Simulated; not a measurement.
# O8Fe4BaY, a composed functional +U: a self-consistent calculation at fixed positions

Program: an electronic-structure code (development build), plane waves with its own PAW datasets. The cell is a known structure type with other elements put in, at an estimated volume. It was generated, and needn't be a real material.

## Input

Lengths are in Å, energies in eV and positions fractional. Keys for the starting density, mixing and convergence are left out.

```yaml
crystal:
  lattice:
    - [5.35871476, 0.0, 0.0]
    - [-2.67935738, 4.64078468, 0.0]
    - [0.0, 0.0, 7.96531129]
  atoms:
    - { symbol: O, position: [0.3333, 0.6667, 0.0] }
    - { symbol: O, position: [0.6667, 0.3333, 0.0] }
    - { symbol: O, position: [0.346, 0.0, 0.28] }
    - { symbol: O, position: [0.0, 0.346, 0.28] }
    - { symbol: O, position: [0.654, 0.654, 0.28] }
    - { symbol: O, position: [0.0, 0.654, 0.72] }
    - { symbol: O, position: [0.654, 0.0, 0.72] }
    - { symbol: O, position: [0.346, 0.346, 0.72] }
    - { symbol: Fe, position: [0.3333, 0.6667, 0.225] }
    - { symbol: Fe, position: [0.3333, 0.6667, 0.775] }
    - { symbol: Fe, position: [0.6667, 0.3333, 0.775] }
    - { symbol: Fe, position: [0.6667, 0.3333, 0.225] }
    - { symbol: Ba, position: [0.0, 0.0, 0.0] }
    - { symbol: "Y", position: [0.0, 0.0, 0.5] }
kpoints:
  mp_grid: { grid: [4, 4, 3], shift: [0.0, 0.0, 0.5] }
magnetization:
  spin_polarized: false
scf:
  occupations: { method: fermi_dirac }
  lower_state_search: "off"
hamiltonian:
  pseudopotentials: { kind: paw }
  xc: { exchange: pbe, correlation: pbe }
  hubbard:
    projectors: all-electron-ortho-atomic
    sites: [{ species: Fe, l: d, u_eff: 1.98 }]
basis:
  ecutwfc: 420
```

## Result

- Free energy: -32253.5699 eV per cell, -2303.8264 eV per atom (its zero depends on the PAW datasets)
- Energy extrapolated to zero smearing: -32253.3715 eV per cell
- Valence electrons: 133
- k-points at the start of the run: 17
- Spin: not polarised

Electrons near each atom are the smooth valence density's integral over a sphere (radii in Å: O 0.95, Fe 1.40, Ba 1.40, Y 1.40). The spheres may overlap, only waves up to 11 Å⁻¹ are summed, and the values aren't ionic charges.

| Atom | Electrons |
|---|---|
| O 1 | 5.69 |
| O 2 | 5.69 |
| O 3 | 5.72 |
| O 4 | 5.72 |
| O 5 | 5.72 |
| O 6 | 5.72 |
| O 7 | 5.72 |
| O 8 | 5.72 |
| Fe 9 | 17.16 |
| Fe 10 | 17.16 |
| Fe 11 | 17.16 |
| Fe 12 | 17.16 |
| Ba 13 | 7.34 |
| Y 14 | 8.59 |

Eigenvalues of the Hubbard occupation matrices (for one spin):

- Fe 9 3d: 0.46 0.47 0.47 0.93 0.93
- Fe 10 3d: 0.46 0.47 0.47 0.93 0.93
- Fe 11 3d: 0.46 0.47 0.47 0.93 0.93
- Fe 12 3d: 0.46 0.47 0.47 0.93 0.93

Long-wave Fourier components of the smooth valence density, as its integral over the cell times exp(-iG·r), in electrons:

| h k l | d, Å | Re | Im |
|---|---|---|---|
| 0 0 1 | 7.965 | 13.4 | 0.00 |
| 0 1 0 | 4.641 | -20.4 | 0.00 |
| 1 0 0 | 4.641 | -20.4 | 0.00 |
| 1 -1 0 | 4.641 | -20.4 | 0.00 |
| 0 1 1 | 4.010 | -10.5 | 0.00 |
| 0 1 -1 | 4.010 | -10.5 | 0.00 |
| 1 0 1 | 4.010 | -10.5 | 0.00 |
| 1 0 -1 | 4.010 | -10.5 | 0.00 |
| 1 -1 1 | 4.010 | -10.5 | 0.00 |
| 1 -1 -1 | 4.010 | -10.5 | 0.00 |
| 0 0 2 | 3.983 | -55.6 | 0.00 |
| 0 1 2 | 3.022 | 26.9 | 0.00 |
| 0 1 -2 | 3.022 | 26.9 | 0.00 |
| 1 0 2 | 3.022 | 26.9 | 0.00 |

This state isn't known to be the ground state.
